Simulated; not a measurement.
# AgLi2Pb, a composed functional: a self-consistent calculation at fixed positions

Program: an electronic-structure code (development build), plane waves with its own PAW datasets. The cell matches entry 1509444 of the Crystallography Open Database, at 0.979 times its volume per atom.

## Input

Lengths are in Å, energies in eV and positions fractional. Keys for the starting density, mixing and convergence are left out.

```yaml
crystal:
  lattice:
    - [0.0, 3.315182, 3.315182]
    - [3.315182, 0.0, 3.315182]
    - [3.315182, 3.315182, 0.0]
  atoms:
    - { symbol: Ag, position: [0.75, 0.75, 0.75] }
    - { symbol: Li, position: [0.25, 0.25, 0.25] }
    - { symbol: Pb, position: [0.0, 0.0, 0.0] }
    - { symbol: Li, position: [0.5, 0.5, 0.5] }
kpoints:
  mp_grid: { grid: [3, 3, 3], shift: [0, 0, 0] }
magnetization:
  spin_polarized: false
scf:
  occupations: { method: fermi_dirac }
hamiltonian:
  pseudopotentials: { kind: paw }
  xc: { preset: r2scan0, exx: 0.095 }
basis:
  ecutwfc: 500
```

## Result

The hybrid ran on the mesh above. Its free energy and density were then corrected to a 5×5×5 mesh, by adding the change that an r2SCAN run showed between the two meshes.

- Free energy: -19935.1212 eV per cell, -4983.7803 eV per atom (its zero depends on the PAW datasets)
- Valence electrons: 39
- k-points at the start of the run: 4
- Spin: not polarised

Electrons near each atom are the smooth valence density's integral over a sphere (radii in Å: Ag 1.40, Li 1.40, Pb 1.40). The spheres may overlap, only waves up to 11 Å⁻¹ are summed, and the values aren't ionic charges.

| Atom | Electrons |
|---|---|
| Ag 1 | 18.13 |
| Li 2 | 2.67 |
| Pb 3 | 12.16 |
| Li 4 | 2.60 |

Long-wave Fourier components of the smooth valence density, as the integral over the cell of the density times exp(-iG·r), in electrons:

| h k l | d, Å | Re | Im |
|---|---|---|---|
| 0 1 0 | 3.828 | 7.24 | 12.6 |
| 1 0 0 | 3.828 | 7.24 | 12.6 |
| 0 0 1 | 3.828 | 7.24 | 12.6 |
| 1 1 1 | 3.828 | 7.24 | -12.6 |
| 1 1 0 | 3.315 | -5.25 | 0.00 |
| 0 1 1 | 3.315 | -5.25 | 0.00 |
| 1 0 1 | 3.315 | -5.25 | 0.00 |
| 1 -1 0 | 2.344 | 18.8 | 0.00 |
| 0 1 -1 | 2.344 | 18.8 | 0.00 |
| 1 0 -1 | 2.344 | 18.8 | 0.00 |
| 1 2 1 | 2.344 | 18.8 | 0.00 |
| 2 1 1 | 2.344 | 18.8 | 0.00 |
| 1 1 2 | 2.344 | 18.8 | 0.00 |
| 0 2 1 | 1.999 | 2.74 | -6.84 |

This state isn't known to be the ground state.
